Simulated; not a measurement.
# Cd2Al4O7, a composed functional: a self-consistent calculation at fixed positions

Program: an electronic-structure code (development build), plane waves with its own PAW datasets. The cell is a known structure type with other elements put in, then strained and with its atoms displaced. It was generated, and needn't be a real material.

## Input

Lengths are in Å, energies in eV and positions fractional. Keys for the starting density, mixing and convergence are left out.

```yaml
crystal:
  lattice:
    - [0.068478, 4.364073, 4.165355]
    - [4.587903, 0.200596, 4.033237]
    - [4.761407, 4.40546, 0.027092]
  atoms:
    - { symbol: Cd, position: [0.009227, 0.991213, 0.992034] }
    - { symbol: Cd, position: [0.246781, 0.257942, 0.252434] }
    - { symbol: Al, position: [0.621793, 0.61718, 0.605081] }
    - { symbol: Al, position: [0.159788, 0.617838, 0.625088] }
    - { symbol: Al, position: [0.616299, 0.614257, 0.145207] }
    - { symbol: Al, position: [0.621359, 0.14841, 0.618061] }
    - { symbol: O, position: [0.76405, 0.239284, 0.249032] }
    - { symbol: O, position: [0.754532, 0.24433, 0.757065] }
    - { symbol: O, position: [0.240778, 0.764847, 0.764487] }
    - { symbol: O, position: [0.240525, 0.754375, 0.241651] }
    - { symbol: O, position: [0.754664, 0.755897, 0.24573] }
    - { symbol: O, position: [0.241143, 0.240703, 0.756705] }
    - { symbol: O, position: [0.747053, 0.742816, 0.751985] }
kpoints:
  mp_grid: { grid: [4, 4, 4], shift: [0.0, 0.5, 0.5] }
magnetization:
  spin_polarized: false
scf:
  occupations: { method: fermi_dirac, width: 0.082 }
  lower_state_search: "off"
hamiltonian:
  pseudopotentials: { kind: paw }
  xc: { exchange: { b88: 0.28, rpbe: 0.72 }, correlation: pbesol }
basis:
  ecutwfc: 420
```

## Result

- Free energy: -22718.6432 eV per cell, -1747.5879 eV per atom (its zero depends on the PAW datasets)
- Energy extrapolated to zero smearing: -22718.6147 eV per cell
- Valence electrons: 94
- k-points at the start of the run: 32
- Spin: not polarised

Electrons near each atom are the smooth valence density's integral over a sphere (radii in Å: Cd 1.40, Al 1.40, O 0.95). The spheres may overlap, only waves up to 11 Å⁻¹ are summed, and the values aren't ionic charges.

| Atom | Electrons |
|---|---|
| Cd 1 | 19.38 |
| Cd 2 | 18.62 |
| Al 3 | 3.25 |
| Al 4 | 2.94 |
| Al 5 | 3.09 |
| Al 6 | 3.05 |
| O 7 | 5.72 |
| O 8 | 5.78 |
| O 9 | 5.71 |
| O 10 | 5.73 |
| O 11 | 5.79 |
| O 12 | 5.81 |
| O 13 | 5.76 |

Long-wave Fourier components of the smooth valence density, as its integral over the cell times exp(-iG·r), in electrons:

| h k l | d, Å | Re | Im |
|---|---|---|---|
| 1 1 1 | 5.098 | 17.3 | 10.9 |
| 0 0 1 | 5.041 | 15.7 | -9.17 |
| 1 0 0 | 5.007 | 16.4 | -10.9 |
| 0 1 0 | 4.795 | 15.0 | -9.03 |
| 0 1 1 | 4.634 | 6.04 | 3.35 |
| 1 0 1 | 4.277 | 6.00 | -1.02 |
| 1 1 0 | 4.083 | 5.96 | -0.28 |
| 1 1 2 | 3.233 | 23.6 | 1.35 |
| 1 0 -1 | 3.103 | 22.9 | -1.23 |
| 1 -1 0 | 3.060 | 22.8 | -0.75 |
| 1 2 1 | 3.025 | 22.6 | 1.29 |
| 2 1 1 | 3.013 | 22.6 | -1.47 |
| 0 1 -1 | 2.897 | 21.9 | -0.02 |
| 0 1 2 | 2.791 | 13.3 | 11.0 |

This state isn't known to be the ground state.
